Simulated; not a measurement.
# AuAl2S4, r2SCAN: a self-consistent calculation at fixed positions

Program: an electronic-structure code (development build), plane waves with its own PAW datasets. The cell is a known structure type with other elements put in, at an estimated volume. It was generated, and needn't be a real material.

## Input

Lengths are in Å, energies in eV and positions fractional. Keys for the starting density, mixing and convergence are left out.

```yaml
crystal:
  lattice:
    - [0.0, 5.274042, 0.0]
    - [5.274042, 0.0, 0.0]
    - [2.637021, 2.637021, -5.223247]
  atoms:
    - { symbol: Au, position: [0.0, 0.0, 0.0] }
    - { symbol: Al, position: [0.75, 0.25, 0.5] }
    - { symbol: S, position: [0.38, 0.39, 0.74] }
    - { symbol: S, position: [0.61, 0.12, 0.26] }
    - { symbol: S, position: [0.88, 0.87, 0.74] }
    - { symbol: S, position: [0.13, 0.62, 0.26] }
    - { symbol: Al, position: [0.5, 0.5, 0.0] }
kpoints:
  mp_grid: { grid: [4, 4, 4], shift: [0.0, 0.0, 0.5] }
magnetization:
  spin_polarized: false
scf:
  occupations: { method: fermi_dirac }
  lower_state_search: "off"
hamiltonian:
  pseudopotentials: { kind: paw }
  xc: r2scan
basis:
  ecutwfc: 500
```

## Result

- Free energy: -17872.7099 eV per cell, -2553.2443 eV per atom (its zero depends on the PAW datasets)
- Energy extrapolated to zero smearing: -17872.6194 eV per cell
- Valence electrons: 49
- k-points at the start of the run: 12
- Spin: not polarised

Electrons near each atom are the smooth valence density's integral over a sphere (radii in Å: Au 1.40, Al 1.40, S 1.32). The spheres may overlap, only waves up to 11 Å⁻¹ are summed, and the values aren't ionic charges.

| Atom | Electrons |
|---|---|
| Au 1 | 18.14 |
| Al 2 | 2.42 |
| S 3 | 5.52 |
| S 4 | 5.52 |
| S 5 | 5.52 |
| S 6 | 5.52 |
| Al 7 | 2.42 |

Long-wave Fourier components of the smooth valence density, as its integral over the cell times exp(-iG·r), in electrons:

| h k l | d, Å | Re | Im |
|---|---|---|---|
| 0 0 1 | 5.223 | 14.7 | 0.00 |
| 0 1 0 | 4.708 | 13.6 | -0.97 |
| 0 1 1 | 4.708 | 13.6 | 0.97 |
| 1 0 0 | 4.708 | 13.6 | 0.97 |
| 1 0 1 | 4.708 | 13.6 | -0.97 |
| 1 1 1 | 3.729 | 13.6 | 0.00 |
| 1 -1 0 | 3.729 | 13.6 | 0.00 |
| 1 1 0 | 3.035 | 12.8 | 10.8 |
| 1 1 2 | 3.035 | 12.8 | -10.8 |
| 1 -1 1 | 3.035 | 12.8 | 10.8 |
| 1 -1 -1 | 3.035 | 12.8 | -10.8 |
| 0 1 2 | 2.906 | 11.3 | -0.44 |
| 0 1 -1 | 2.906 | 11.3 | 0.44 |
| 1 0 2 | 2.906 | 11.3 | 0.44 |

This state isn't known to be the ground state.
